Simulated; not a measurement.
# Pt4Sr2Hg8, PBE: a self-consistent calculation at fixed positions

Program: an electronic-structure code (development build), plane waves with its own PAW datasets. The cell is a known structure type with other elements put in, then strained and with its atoms displaced. It was generated, and needn't be a real material.

## Input

Lengths are in Å, energies in eV and positions fractional. Keys for the starting density, mixing and convergence are left out.

```yaml
crystal:
  lattice:
    - [7.633166, 0.092654, 0.016494]
    - [0.092654, 8.605391, 0.019994]
    - [0.008791, 0.010657, 4.666266]
  atoms:
    - { symbol: Pt, position: [0.290027, 0.264386, 0.976011] }
    - { symbol: Pt, position: [0.212148, 0.751931, 0.490919] }
    - { symbol: Pt, position: [0.728298, 0.722516, 0.997893] }
    - { symbol: Pt, position: [0.779043, 0.208705, 0.449908] }
    - { symbol: Sr, position: [0.995918, 0.980694, 0.97837] }
    - { symbol: Sr, position: [0.472117, 0.507821, 0.47751] }
    - { symbol: Hg, position: [0.832658, 0.423849, 0.975199] }
    - { symbol: Hg, position: [0.086684, 0.328716, 0.471357] }
    - { symbol: Hg, position: [0.137888, 0.57888, 0.029735] }
    - { symbol: Hg, position: [0.897778, 0.640157, 0.508192] }
    - { symbol: Hg, position: [0.314519, 0.096033, 0.50224] }
    - { symbol: Hg, position: [0.615145, 0.152248, 0.020427] }
    - { symbol: Hg, position: [0.687365, 0.935065, 0.491147] }
    - { symbol: Hg, position: [0.386381, 0.865287, 0.99025] }
kpoints:
  mp_grid: { grid: [3, 2, 4], shift: [0.5, 0.5, 0.5] }
magnetization:
  spin_polarized: false
scf:
  occupations: { method: fermi_dirac }
  lower_state_search: "off"
hamiltonian:
  pseudopotentials: { kind: paw }
  xc: pbe
basis:
  ecutwfc: 420
```

## Result

- Free energy: -167689.5493 eV per cell, -11977.8249 eV per atom (its zero depends on the PAW datasets)
- Energy extrapolated to zero smearing: -167689.4672 eV per cell
- Valence electrons: 252
- k-points at the start of the run: 12
- Spin: not polarised

Electrons near each atom are the smooth valence density's integral over a sphere (radii in Å: Pt 1.40, Sr 1.40, Hg 1.40). The spheres may overlap, only waves up to 11 Å⁻¹ are summed, and the values aren't ionic charges.

| Atom | Electrons |
|---|---|
| Pt 1 | 16.99 |
| Pt 2 | 17.01 |
| Pt 3 | 16.97 |
| Pt 4 | 17.20 |
| Sr 5 | 8.06 |
| Sr 6 | 8.04 |
| Hg 7 | 18.68 |
| Hg 8 | 18.77 |
| Hg 9 | 18.69 |
| Hg 10 | 18.76 |
| Hg 11 | 18.69 |
| Hg 12 | 18.83 |
| Hg 13 | 18.73 |
| Hg 14 | 18.61 |

Long-wave Fourier components of the smooth valence density, as its integral over the cell times exp(-iG·r), in electrons:

| h k l | d, Å | Re | Im |
|---|---|---|---|
| 0 1 0 | 8.604 | 1.97 | -4.34 |
| 1 0 0 | 7.632 | 10.2 | 2.93 |
| 1 1 0 | 5.775 | -45.2 | 4.95 |
| 1 -1 0 | 5.646 | -44.1 | -3.73 |
| 0 0 1 | 4.666 | 0.28 | -7.30 |
| 0 2 0 | 4.302 | -25.3 | -12.9 |
| 0 1 1 | 4.110 | -16.2 | 3.16 |
| 0 1 -1 | 4.094 | -8.33 | 2.18 |
| 1 0 1 | 3.988 | -15.5 | 1.28 |
| 1 0 -1 | 3.974 | -19.0 | 3.58 |
| 2 0 0 | 3.816 | -52.2 | 3.27 |
| 1 2 0 | 3.785 | 3.75 | 5.52 |
| 1 -2 0 | 3.711 | -5.44 | 8.49 |
| 1 1 1 | 3.640 | 4.59 | -6.90 |

This state isn't known to be the ground state.
